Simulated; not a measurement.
# Ag2Bi2Se4, r2SCAN0: a self-consistent calculation at fixed positions

Program: an electronic-structure code (development build), plane waves with its own PAW datasets. The cell is strained, with displaced atoms. It was generated, and needn't be a real material.

## Input

Lengths are in Å, energies in eV and positions fractional. Keys for the starting density, mixing and convergence are left out.

```yaml
crystal:
  lattice:
    - [2.604857, -5.813811, -3.644528]
    - [0.028893, 2.142841, -3.538998]
    - [6.059421, 3.985808, 0.000184]
  atoms:
    - { symbol: Ag, position: [0.009321, 0.948859, 0.997236] }
    - { symbol: Ag, position: [0.496868, 0.48834, 0.007877] }
    - { symbol: Bi, position: [0.248962, 0.234239, 0.517169] }
    - { symbol: Bi, position: [0.757103, 0.709964, 0.500005] }
    - { symbol: Se, position: [0.136267, 0.601936, 0.783145] }
    - { symbol: Se, position: [0.622219, 0.120975, 0.771976] }
    - { symbol: Se, position: [0.370159, 0.866149, 0.23606] }
    - { symbol: Se, position: [0.880393, 0.388733, 0.225488] }
kpoints:
  mp_grid: { grid: [2, 3, 2], shift: [0, 0, 0] }
magnetization:
  spin_polarized: false
scf:
  occupations: { method: fermi_dirac }
hamiltonian:
  pseudopotentials: { kind: paw }
  xc: r2scan0
basis:
  ecutwfc: 500
```

## Result

The hybrid ran on the mesh above. Its free energy and density were then corrected to a 3×5×3 mesh, by adding the change that an r2SCAN run showed between the two meshes.

- Free energy: -61935.4865 eV per cell, -7741.9358 eV per atom (its zero depends on the PAW datasets)
- Valence electrons: 132
- k-points at the start of the run: 8
- Spin: not polarised

Electrons near each atom are the smooth valence density's integral over a sphere (radii in Å: Ag 1.40, Bi 1.40, Se 1.40). The spheres may overlap, only waves up to 11 Å⁻¹ are summed, and the values aren't ionic charges.

| Atom | Electrons |
|---|---|
| Ag 1 | 17.95 |
| Ag 2 | 17.91 |
| Bi 3 | 12.54 |
| Bi 4 | 12.53 |
| Se 5 | 15.01 |
| Se 6 | 14.95 |
| Se 7 | 14.95 |
| Se 8 | 14.96 |

Long-wave Fourier components of the smooth valence density, as the integral over the cell of the density times exp(-iG·r), in electrons:

| h k l | d, Å | Re | Im |
|---|---|---|---|
| 1 0 0 | 7.255 | 0.33 | -2.96 |
| 0 0 1 | 6.861 | 17.8 | 0.57 |
| 1 0 -1 | 5.407 | -0.62 | -1.17 |
| 1 0 1 | 4.649 | 1.78 | -1.98 |
| 0 1 1 | 3.969 | 2.70 | 5.16 |
| 0 1 0 | 3.952 | -4.43 | 3.48 |
| 2 0 0 | 3.628 | 8.63 | -0.32 |
| 1 1 0 | 3.562 | 7.80 | 2.27 |
| 1 -1 -1 | 3.521 | 5.18 | -2.98 |
| 1 1 1 | 3.445 | -2.25 | 6.52 |
| 0 0 2 | 3.431 | -0.08 | -0.42 |
| 2 0 -1 | 3.427 | -1.66 | -0.26 |
| 1 -1 0 | 3.385 | -3.01 | -6.92 |
| 1 0 -2 | 3.299 | 0.85 | -1.27 |

This state isn't known to be the ground state.
